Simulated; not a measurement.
# KS2Na, BLYP: a self-consistent calculation at fixed positions

Program: an electronic-structure code (development build), plane waves with its own PAW datasets. The cell is a known structure type with other elements put in, then strained and with its atoms displaced. It was generated, and needn't be a real material.

## Input

Lengths are in Å, energies in eV and positions fractional. Keys for the starting density, mixing and convergence are left out.

```yaml
crystal:
  lattice:
    - [4.08958, -0.003954, 0.007242]
    - [-2.048214, 3.548126, 0.011105]
    - [-2.033719, 1.212702, 6.933436]
  atoms:
    - { symbol: K, position: [0.053622, 0.97548, 0.012488] }
    - { symbol: S, position: [0.264508, 0.789468, 0.761325] }
    - { symbol: S, position: [0.745344, 0.290243, 0.209302] }
    - { symbol: Na, position: [0.520697, 0.552113, 0.519289] }
kpoints:
  mp_grid: { grid: [5, 5, 3], shift: [0.5, 0.5, 0.0] }
magnetization:
  spin_polarized: false
scf:
  occupations: { method: fermi_dirac }
  lower_state_search: "off"
hamiltonian:
  pseudopotentials: { kind: paw }
  xc: blyp
basis:
  ecutwfc: 420
```

## Result

- Free energy: -4846.7588 eV per cell, -1211.6897 eV per atom (its zero depends on the PAW datasets)
- Energy extrapolated to zero smearing: -4846.6246 eV per cell
- Valence electrons: 30
- k-points at the start of the run: 38
- Spin: not polarised

Electrons near each atom are the smooth valence density's integral over a sphere (radii in Å: K 1.40, S 1.32, Na 1.40). The spheres may overlap, only waves up to 11 Å⁻¹ are summed, and the values aren't ionic charges.

| Atom | Electrons |
|---|---|
| K 1 | 8.08 |
| S 2 | 5.10 |
| S 3 | 5.13 |
| Na 4 | 8.22 |

Long-wave Fourier components of the smooth valence density, as its integral over the cell times exp(-iG·r), in electrons:

| h k l | d, Å | Re | Im |
|---|---|---|---|
| 0 0 1 | 6.932 | 1.31 | 0.55 |
| 1 -1 -1 | 3.496 | -2.07 | -4.59 |
| 1 0 0 | 3.494 | -1.95 | -0.96 |
| 0 1 0 | 3.491 | -1.00 | 3.13 |
| 0 0 2 | 3.466 | 6.35 | -3.73 |
| 0 1 1 | 3.365 | 5.68 | -1.63 |
| 1 -1 0 | 3.355 | 5.61 | -2.63 |
| 1 0 -1 | 3.344 | 6.14 | -0.71 |
| 1 0 1 | 2.936 | 15.8 | -3.32 |
| 1 -1 -2 | 2.931 | 15.5 | 1.36 |
| 0 1 -1 | 2.918 | 15.9 | -1.89 |
| 0 1 2 | 2.709 | -2.13 | 3.52 |
| 1 -1 1 | 2.697 | -3.39 | -3.21 |
| 1 0 -2 | 2.686 | -2.91 | -1.29 |

This state isn't known to be the ground state.
